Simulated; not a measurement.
# Os2Si2Sm, PBE: a self-consistent calculation at fixed positions

Program: an electronic-structure code (development build), plane waves with its own PAW datasets. The cell matches entry 1538223 of the Crystallography Open Database, at 1.010 times its volume per atom.

## Input

Lengths are in Å, energies in eV and positions fractional. Keys for the starting density, mixing and convergence are left out.

```yaml
crystal:
  lattice:
    - [0.0, 4.16305, 0.0]
    - [4.16305, 0.0, 0.0]
    - [2.081525, 2.081525, -4.922714]
  atoms:
    - { symbol: Os, position: [0.75, 0.25, 0.5] }
    - { symbol: Os, position: [0.25, 0.75, 0.5] }
    - { symbol: Si, position: [0.375, 0.375, 0.25] }
    - { symbol: Si, position: [0.625, 0.625, 0.75] }
    - { symbol: Sm, position: [0.0, 0.0, 0.0] }
kpoints:
  mp_grid: { grid: [5, 5, 4], shift: [0.5, 0.5, 0.0] }
magnetization:
  spin_polarized: false
scf:
  occupations: { method: fermi_dirac }
  lower_state_search: "off"
hamiltonian:
  pseudopotentials: { kind: paw }
  xc: pbe
basis:
  ecutwfc: 420
```

## Result

- Free energy: -32284.2069 eV per cell, -6456.8414 eV per atom (its zero depends on the PAW datasets)
- Energy extrapolated to zero smearing: -32283.8377 eV per cell
- Valence electrons: 56
- k-points at the start of the run: 33
- Spin: not polarised

Electrons near each atom are the smooth valence density's integral over a sphere (radii in Å: Os 1.40, Si 1.40, Sm 1.40). The spheres may overlap, only waves up to 11 Å⁻¹ are summed, and the values aren't ionic charges.

| Atom | Electrons |
|---|---|
| Os 1 | 15.06 |
| Os 2 | 15.06 |
| Si 3 | 4.03 |
| Si 4 | 4.03 |
| Sm 5 | 13.71 |

Long-wave Fourier components of the smooth valence density, as its integral over the cell times exp(-iG·r), in electrons:

| h k l | d, Å | Re | Im |
|---|---|---|---|
| 0 0 1 | 4.923 | -13.4 | 0.00 |
| 0 1 0 | 3.834 | 8.02 | 0.00 |
| 0 1 1 | 3.834 | 8.02 | 0.00 |
| 1 0 0 | 3.834 | 8.02 | 0.00 |
| 1 0 1 | 3.834 | 8.02 | 0.00 |
| 1 1 1 | 2.944 | -7.32 | 0.00 |
| 1 -1 0 | 2.944 | -7.32 | 0.00 |
| 0 1 2 | 2.577 | 8.23 | 0.00 |
| 0 1 -1 | 2.577 | 8.23 | 0.00 |
| 1 0 2 | 2.577 | 8.23 | 0.00 |
| 1 0 -1 | 2.577 | 8.23 | 0.00 |
| 1 1 0 | 2.526 | 21.9 | 0.00 |
| 1 1 2 | 2.526 | 21.9 | 0.00 |
| 1 -1 1 | 2.526 | 21.9 | 0.00 |

This state isn't known to be the ground state.
